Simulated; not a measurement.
# Ni2Ta, r2SCANh: a self-consistent calculation at fixed positions

Program: an electronic-structure code (development build), plane waves with its own PAW datasets. The cell is a known structure type with other elements put in, then strained and with its atoms displaced. It was generated, and needn't be a real material.

## Input

Lengths are in Å, energies in eV and positions fractional. Keys for the starting density, mixing and convergence are left out.

```yaml
crystal:
  lattice:
    - [-0.036573, 0.045391, 3.707794]
    - [2.861369, -0.022733, -0.027946]
    - [1.416013, 3.90871, -1.817586]
  atoms:
    - { symbol: Ni, position: [0.357972, 0.671263, 0.698116], spin: 2.0 }
    - { symbol: Ni, position: [0.60326, 0.328877, 0.242963], spin: 2.0 }
    - { symbol: Ta, position: [0.009872, 0.952148, 0.004354] }
kpoints:
  mp_grid: { grid: [5, 7, 5], shift: [0, 0, 0] }
magnetization:
  spin_polarized: true
scf:
  occupations: { method: fermi_dirac, width: 0.0469 }
hamiltonian:
  pseudopotentials: { kind: paw }
  xc: r2scanh
basis:
  ecutwfc: 500
```

## Result

- Free energy: -21630.0717 eV per cell, -7210.0239 eV per atom (its zero depends on the PAW datasets)
- Energy extrapolated to zero smearing: -21630.0700 eV per cell
- Valence electrons: 49
- k-points at the start of the run: 88
- Spin: collinear, with every site's spin moment under 0.01 μB

Electrons near each atom are the smooth valence density's integral over a sphere (radii in Å: Ni 1.38, Ta 1.40). The spheres may overlap, only waves up to 11 Å⁻¹ are summed, and the values aren't ionic charges.

| Atom | Electrons |
|---|---|
| Ni 1 | 17.97 |
| Ni 2 | 18.10 |
| Ta 3 | 11.34 |

Long-wave Fourier components of the smooth valence density, as the integral over the cell of the density times exp(-iG·r), in electrons:

| h k l | d, Å | Re | Im |
|---|---|---|---|
| 0 0 1 | 3.942 | 4.33 | -1.01 |
| 1 0 0 | 3.387 | -13.1 | -3.00 |
| 1 0 -1 | 3.323 | -9.55 | 0.81 |
| 0 1 0 | 2.703 | -6.91 | 1.70 |
| 0 1 1 | 2.675 | -15.0 | -2.29 |
| 1 -1 -1 | 2.286 | 27.1 | -2.87 |
| 1 1 0 | 2.244 | 25.8 | 3.63 |
| 1 0 1 | 2.169 | 20.8 | 4.95 |
| 1 0 -2 | 2.119 | 22.6 | -4.76 |
| 1 -1 0 | 2.002 | -2.37 | -1.91 |
| 0 0 2 | 1.971 | -15.1 | -7.40 |
| 1 -1 -2 | 1.954 | 3.05 | -0.98 |
| 1 1 1 | 1.952 | 6.43 | 1.72 |
| 0 1 -1 | 1.951 | 22.0 | -2.51 |

This state isn't known to be the ground state.
